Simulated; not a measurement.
# SmP, r2SCAN +U: a self-consistent calculation at fixed positions

Program: an electronic-structure code (development build), plane waves with its own PAW datasets. The cell is a known structure type with other elements put in, at an estimated volume. It was generated, and needn't be a real material.

## Input

Lengths are in Å, energies in eV and positions fractional. Keys for the starting density, mixing and convergence are left out.

```yaml
crystal:
  lattice:
    - [0.0, 2.8662522, 2.8662522]
    - [2.8662522, 0.0, 2.8662522]
    - [2.8662522, 2.8662522, 0.0]
  atoms:
    - { symbol: Sm, position: [0.0, 0.0, 0.0], spin: 5.0 }
    - { symbol: P, position: [0.5, 0.5, 0.5] }
kpoints:
  mp_grid: { grid: [5, 5, 5], shift: [0.0, 0.0, 0.0] }
magnetization:
  spin_polarized: true
scf:
  occupations: { method: gaussian, width: 0.011 }
hamiltonian:
  pseudopotentials: { kind: paw }
  xc: r2scan
  hubbard:
    projectors: all-electron-ortho-atomic
    sites: [{ species: Sm, l: f, u_eff: 2.42 }]
basis:
  ecutwfc: 500
```

## Result

- Free energy: -9020.0120 eV per cell, -4510.0060 eV per atom (its zero depends on the PAW datasets)
- Energy extrapolated to zero smearing: -9020.0119 eV per cell
- Valence electrons: 21
- k-points at the start of the run: 63 (the crystal's symmetry wasn't imposed)
- Spin: collinear
- Total spin moment of the cell: about 5.0 μB

Electrons near each atom are the smooth valence density's integral over a sphere (radii in Å: Sm 1.40, P 1.39). The spheres may overlap, only waves up to 11 Å⁻¹ are summed, and the values aren't ionic charges. The spin moments are the program's own, from other spheres that don't overlap.

| Atom | Electrons | Spin moment, μB |
|---|---|---|
| Sm 1 | 13.62 | 5.08 |
| P 2 | 4.68 | -0.13 |

Eigenvalues of the Hubbard occupation matrices (spin up; spin down):

- Sm 1 4f: 0.06 0.06 1.00 1.00 1.00 1.00 1.00; 0.00 0.00 0.00 0.00 0.01 0.01 0.01

Long-wave Fourier components of the smooth valence density, as its integral over the cell times exp(-iG·r), in electrons:

| h k l | d, Å | Re | Im |
|---|---|---|---|
| 0 0 1 | 3.310 | 7.12 | 0.00 |
| 0 1 0 | 3.310 | 7.12 | 0.00 |
| 1 0 0 | 3.310 | 7.12 | 0.00 |
| 1 1 1 | 3.310 | 7.12 | 0.00 |
| 0 1 1 | 2.866 | 9.88 | 0.00 |
| 1 0 1 | 2.866 | 9.86 | 0.00 |
| 1 1 0 | 2.866 | 9.88 | 0.00 |
| 0 1 -1 | 2.027 | 5.48 | 0.00 |
| 1 0 -1 | 2.027 | 5.47 | 0.00 |
| 1 1 2 | 2.027 | 5.47 | 0.00 |
| 1 -1 0 | 2.027 | 5.47 | 0.00 |
| 1 2 1 | 2.027 | 5.47 | 0.00 |
| 2 1 1 | 2.027 | 5.48 | 0.00 |
| 0 1 2 | 1.728 | 3.87 | 0.00 |

This state isn't known to be the ground state. An open f shell has many self-consistent states, and a run often ends in a higher one.
